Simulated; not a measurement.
# Cl6Cs2NaNd, a composed functional: a self-consistent calculation at fixed positions

Program: an electronic-structure code (development build), plane waves with its own PAW datasets. The cell is a slab in vacuum. It was generated, and needn't be a real material.

## Input

Lengths are in Å, energies in eV and positions fractional. Keys for the starting density, mixing and convergence are left out.

```yaml
crystal:
  lattice:
    - [10.77108, 0.0, 0.0]
    - [0.012338, -7.598693, 0.0]
    - [0.0, 0.0, 14.114724]
  atoms:
    - { symbol: Cl, position: [0.872031, 0.12645, 0.070969] }
    - { symbol: Cl, position: [0.376656, 0.625883, 0.067272] }
    - { symbol: Cl, position: [0.376455, 0.128283, 0.066674] }
    - { symbol: Cl, position: [0.876189, 0.622692, 0.065485] }
    - { symbol: Cl, position: [0.629381, 0.370329, 0.203069] }
    - { symbol: Cl, position: [0.12661, 0.374253, 0.2041] }
    - { symbol: Cs, position: [0.625444, 0.877808, 0.201925] }
    - { symbol: Cs, position: [0.124212, 0.86604, 0.207705] }
    - { symbol: Na, position: [0.875188, 0.377575, 0.199941] }
    - { symbol: Nd, position: [0.378369, 0.38037, 0.200868] }
kpoints:
  mp_grid: { grid: [2, 3, 1], shift: [0.5, 0.5, 0.0] }
magnetization:
  spin_polarized: false
scf:
  occupations: { method: fermi_dirac, width: 0.0221 }
  lower_state_search: "off"
hamiltonian:
  pseudopotentials: { kind: paw }
  xc: { exchange: { b88: 0.21, slater: 0.79 }, correlation: pbe }
basis:
  ecutwfc: 420
```

## Result

- Free energy: -25824.3668 eV per cell, -2582.4367 eV per atom (its zero depends on the PAW datasets)
- Energy extrapolated to zero smearing: -25824.2813 eV per cell
- Valence electrons: 83
- k-points at the start of the run: 3
- Spin: not polarised

Electrons near each atom are the smooth valence density's integral over a sphere (radii in Å: Cl 1.28, Cs 1.40, Na 1.40, Nd 1.40). The spheres may overlap, only waves up to 11 Å⁻¹ are summed, and the values aren't ionic charges.

| Atom | Electrons |
|---|---|
| Cl 1 | 6.09 |
| Cl 2 | 6.13 |
| Cl 3 | 6.12 |
| Cl 4 | 6.09 |
| Cl 5 | 6.16 |
| Cl 6 | 6.16 |
| Cs 7 | 6.65 |
| Cs 8 | 6.65 |
| Na 9 | 8.32 |
| Nd 10 | 11.51 |

Long-wave Fourier components of the smooth valence density, as the integral over the cell of the density times exp(-iG·r), in electrons:

| h k l | d, Å | Re | Im |
|---|---|---|---|
| 0 0 1 | 14.115 | 41.1 | -61.1 |
| 1 0 0 | 10.771 | -2.89 | -2.23 |
| 1 0 1 | 8.563 | -3.16 | 2.28 |
| 1 0 -1 | 8.563 | 1.15 | -2.71 |
| 0 1 0 | 7.599 | -13.8 | -13.0 |
| 0 0 2 | 7.057 | -21.6 | -45.6 |
| 0 1 1 | 6.691 | -16.6 | 8.61 |
| 0 1 -1 | 6.691 | 7.77 | -16.7 |
| 1 1 0 | 6.214 | 0.44 | 3.77 |
| 1 -1 0 | 6.204 | 2.19 | 0.03 |
| 1 0 2 | 5.903 | 1.08 | 3.31 |
| 1 0 -2 | 5.903 | 1.95 | 0.36 |
| 1 1 1 | 5.687 | 3.11 | 0.43 |
| 1 1 -1 | 5.687 | -3.41 | 1.78 |

This state isn't known to be the ground state. Spin polarisation was switched off, and a magnetic state may lie much lower.
